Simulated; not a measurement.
# Am2O4, PBE +U: a self-consistent calculation at fixed positions

Program: an electronic-structure code (development build), plane waves with its own PAW datasets. The cell is a known structure type with other elements put in, at an estimated volume. It was generated, and needn't be a real material.

## Input

Lengths are in Å, energies in eV and positions fractional. Keys for the starting density, mixing and convergence are left out.

```yaml
crystal:
  lattice:
    - [2.72210995, 2.72210995, 0.0]
    - [-2.72210995, 2.72210995, 0.0]
    - [0.0, 0.0, 5.44421989]
  atoms:
    - { symbol: Am, position: [0.0, 0.0, 0.0], spin: 6.0 }
    - { symbol: Am, position: [0.5, 0.5, 0.5], spin: 6.0 }
    - { symbol: O, position: [0.5, 0.0, 0.25] }
    - { symbol: O, position: [0.0, 0.5, 0.75] }
    - { symbol: O, position: [0.5, 0.0, 0.75] }
    - { symbol: O, position: [0.0, 0.5, 0.25] }
kpoints:
  mp_grid: { grid: [5, 5, 4], shift: [0.5, 0.5, 0.5] }
magnetization:
  spin_polarized: true
scf:
  occupations: { method: gaussian, width: 0.0114 }
hamiltonian:
  pseudopotentials: { kind: paw }
  xc: pbe
  hubbard:
    sites: [{ species: Am, l: f, u_eff: 7.23 }]
    projectors: all-electron-ortho-atomic
basis:
  ecutwfc: 420
```

## Result

- Free energy: -33501.9330 eV per cell, -5583.6555 eV per atom (its zero depends on the PAW datasets)
- Energy extrapolated to zero smearing: -33501.9327 eV per cell
- Valence electrons: 58
- k-points at the start of the run: 12
- Spin: collinear
- Total spin moment of the cell: about 10.0 μB

Electrons near each atom are the smooth valence density's integral over a sphere (radii in Å: Am 1.40, O 0.95). The spheres may overlap, only waves up to 11 Å⁻¹ are summed, and the values aren't ionic charges. The spin moments are the program's own, from other spheres that don't overlap.

| Atom | Electrons | Spin moment, μB |
|---|---|---|
| Am 1 | 14.41 | 5.27 |
| Am 2 | 14.41 | 5.27 |
| O 3 | 5.66 | -0.41 |
| O 4 | 5.66 | -0.41 |
| O 5 | 5.66 | -0.41 |
| O 6 | 5.66 | -0.41 |

Long-wave Fourier components of the smooth valence density, as the integral over the cell of the density times exp(-iG·r), in electrons:

| h k l | d, Å | Re | Im |
|---|---|---|---|
| 0 1 1 | 3.143 | 18.1 | 0.00 |
| 0 1 -1 | 3.143 | 18.1 | 0.00 |
| 1 0 1 | 3.143 | 18.1 | 0.00 |
| 1 0 -1 | 3.143 | 18.1 | 0.00 |
| 1 1 0 | 2.722 | -1.55 | 0.00 |
| 1 -1 0 | 2.722 | -1.55 | 0.00 |
| 0 0 2 | 2.722 | -1.53 | 0.00 |
| 0 2 0 | 1.925 | 19.9 | 0.00 |
| 2 0 0 | 1.925 | 19.9 | 0.00 |
| 1 1 2 | 1.925 | 19.9 | 0.00 |
| 1 1 -2 | 1.925 | 19.9 | 0.00 |
| 1 -1 2 | 1.925 | 19.9 | 0.00 |
| 1 -1 -2 | 1.925 | 19.9 | 0.00 |
| 1 2 1 | 1.641 | 5.60 | 0.00 |

This state isn't known to be the ground state. An open f shell has many self-consistent states, and a run often ends in a higher one.
